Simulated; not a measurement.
# Sn4Ga9, a composed functional: a self-consistent calculation at fixed positions

Program: an electronic-structure code (development build), plane waves with its own PAW datasets. The cell is a crystal's, with a point defect. It was generated, and needn't be a real material.

## Input

Lengths are in Å, energies in eV and positions fractional. Keys for the starting density, mixing and convergence are left out.

```yaml
crystal:
  lattice:
    - [9.550019, -0.149706, -0.04485]
    - [-0.149706, 9.192925, 0.106565]
    - [-0.013468, 0.032, 2.867753]
  atoms:
    - { symbol: Sn, position: [0.323467, 0.820016, 0.51481] }
    - { symbol: Sn, position: [0.183585, 0.324487, 0.50691] }
    - { symbol: Sn, position: [0.678857, 0.179698, 0.493452] }
    - { symbol: Sn, position: [0.820772, 0.684571, 0.491291] }
    - { symbol: Ga, position: [0.292765, 0.556433, 0.997364] }
    - { symbol: Ga, position: [0.427662, 0.295202, 0.998865] }
    - { symbol: Ga, position: [0.703718, 0.445239, 0.97056] }
    - { symbol: Ga, position: [0.560373, 0.70467, 0.979825] }
    - { symbol: Ga, position: [0.946705, 0.210528, 0.981571] }
    - { symbol: Ga, position: [0.198478, 0.063846, 0.002475] }
    - { symbol: Ga, position: [0.05883, 0.793963, 0.004171] }
    - { symbol: Ga, position: [0.497829, 0.99528, 0.004428] }
    - { symbol: Ga, position: [0.000113, 0.498582, 0.013425] }
kpoints:
  mp_grid: { grid: [2, 2, 6], shift: [0.0, 0.5, 0.5] }
magnetization:
  spin_polarized: false
scf:
  occupations: { method: fermi_dirac, width: 0.0148 }
  lower_state_search: "off"
hamiltonian:
  pseudopotentials: { kind: paw }
  xc: { exchange: r2scan, correlation: pbesol }
basis:
  ecutwfc: 500
```

## Result

- Free energy: -58342.4027 eV per cell, -4487.8771 eV per atom (its zero depends on the PAW datasets)
- Energy extrapolated to zero smearing: -58342.3985 eV per cell
- Valence electrons: 173
- k-points at the start of the run: 12
- Spin: not polarised

Electrons near each atom are the smooth valence density's integral over a sphere (radii in Å: Sn 1.40, Ga 1.40). The spheres may overlap, only waves up to 11 Å⁻¹ are summed, and the values aren't ionic charges.

| Atom | Electrons |
|---|---|
| Sn 1 | 12.47 |
| Sn 2 | 12.55 |
| Sn 3 | 12.35 |
| Sn 4 | 12.39 |
| Ga 5 | 12.06 |
| Ga 6 | 12.01 |
| Ga 7 | 12.03 |
| Ga 8 | 11.97 |
| Ga 9 | 12.00 |
| Ga 10 | 12.00 |
| Ga 11 | 11.96 |
| Ga 12 | 12.11 |
| Ga 13 | 12.11 |

Long-wave Fourier components of the smooth valence density, as its integral over the cell times exp(-iG·r), in electrons:

| h k l | d, Å | Re | Im |
|---|---|---|---|
| 1 0 0 | 9.546 | -2.85 | -13.4 |
| 0 1 0 | 9.188 | -12.4 | -4.22 |
| 1 -1 0 | 6.728 | -13.1 | -7.62 |
| 1 1 0 | 6.517 | -9.25 | -12.0 |
| 2 0 0 | 4.773 | -1.56 | -5.64 |
| 0 2 0 | 4.594 | -18.5 | -5.83 |
| 2 -1 0 | 4.292 | 16.7 | -9.92 |
| 1 -2 0 | 4.192 | -19.3 | -4.60 |
| 2 1 0 | 4.181 | 2.71 | -1.09 |
| 1 2 0 | 4.089 | 13.6 | -9.20 |
| 2 -2 0 | 3.364 | -8.26 | -11.2 |
| 2 2 0 | 3.259 | -7.28 | -0.05 |
| 3 0 0 | 3.182 | 9.83 | 4.52 |
| 0 3 0 | 3.063 | -5.14 | -8.70 |

This state isn't known to be the ground state.
